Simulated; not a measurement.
# Nb, r2SCAN: a self-consistent calculation at fixed positions

Program: an electronic-structure code (development build), plane waves with its own PAW datasets. The cell matches entry 4001053 of the Crystallography Open Database, at 0.987 times its volume per atom.

## Input

Lengths are in Å, energies in eV and positions fractional. Keys for the starting density, mixing and convergence are left out.

```yaml
crystal:
  lattice:
    - [-1.660568, 1.660568, 1.660568]
    - [1.660568, -1.660568, 1.660568]
    - [1.660568, 1.660568, -1.660568]
  atoms:
    - { symbol: Nb, position: [0.0, 0.0, 0.0] }
kpoints:
  mp_grid: { grid: [8, 8, 8], shift: [0.5, 0.5, 0.5] }
magnetization:
  spin_polarized: false
scf:
  occupations: { method: fermi_dirac }
  lower_state_search: "off"
hamiltonian:
  pseudopotentials: { kind: paw }
  xc: r2scan
basis:
  ecutwfc: 500
```

## Result

- Free energy: -4563.6222 eV per cell, -4563.6222 eV per atom (its zero depends on the PAW datasets)
- Energy extrapolated to zero smearing: -4563.5922 eV per cell
- Valence electrons: 13
- k-points at the start of the run: 26
- Spin: not polarised

Electrons near each atom are the smooth valence density's integral over a sphere (radii in Å: Nb 1.40). The spheres may overlap, only waves up to 11 Å⁻¹ are summed, and the values aren't ionic charges.

| Atom | Electrons |
|---|---|
| Nb 1 | 11.46 |

Long-wave Fourier components of the smooth valence density, as its integral over the cell times exp(-iG·r), in electrons:

| h k l | d, Å | Re | Im |
|---|---|---|---|
| 0 0 1 | 2.348 | 4.86 | 0.00 |
| 0 1 0 | 2.348 | 4.86 | 0.00 |
| 0 1 -1 | 2.348 | 4.86 | 0.00 |
| 1 0 0 | 2.348 | 4.86 | 0.00 |
| 1 0 -1 | 2.348 | 4.86 | 0.00 |
| 1 -1 0 | 2.348 | 4.86 | 0.00 |
| 1 1 -1 | 1.661 | 2.42 | 0.00 |
| 1 -1 1 | 1.661 | 2.42 | 0.00 |
| 1 -1 -1 | 1.661 | 2.42 | 0.00 |
| 0 2 -1 | 1.356 | 1.24 | 0.00 |
| 1 1 0 | 1.356 | 1.24 | 0.00 |
| 1 1 -2 | 1.356 | 1.24 | 0.00 |
| 2 0 -1 | 1.356 | 1.24 | 0.00 |
| 0 1 1 | 1.356 | 1.24 | 0.00 |

This state isn't known to be the ground state.
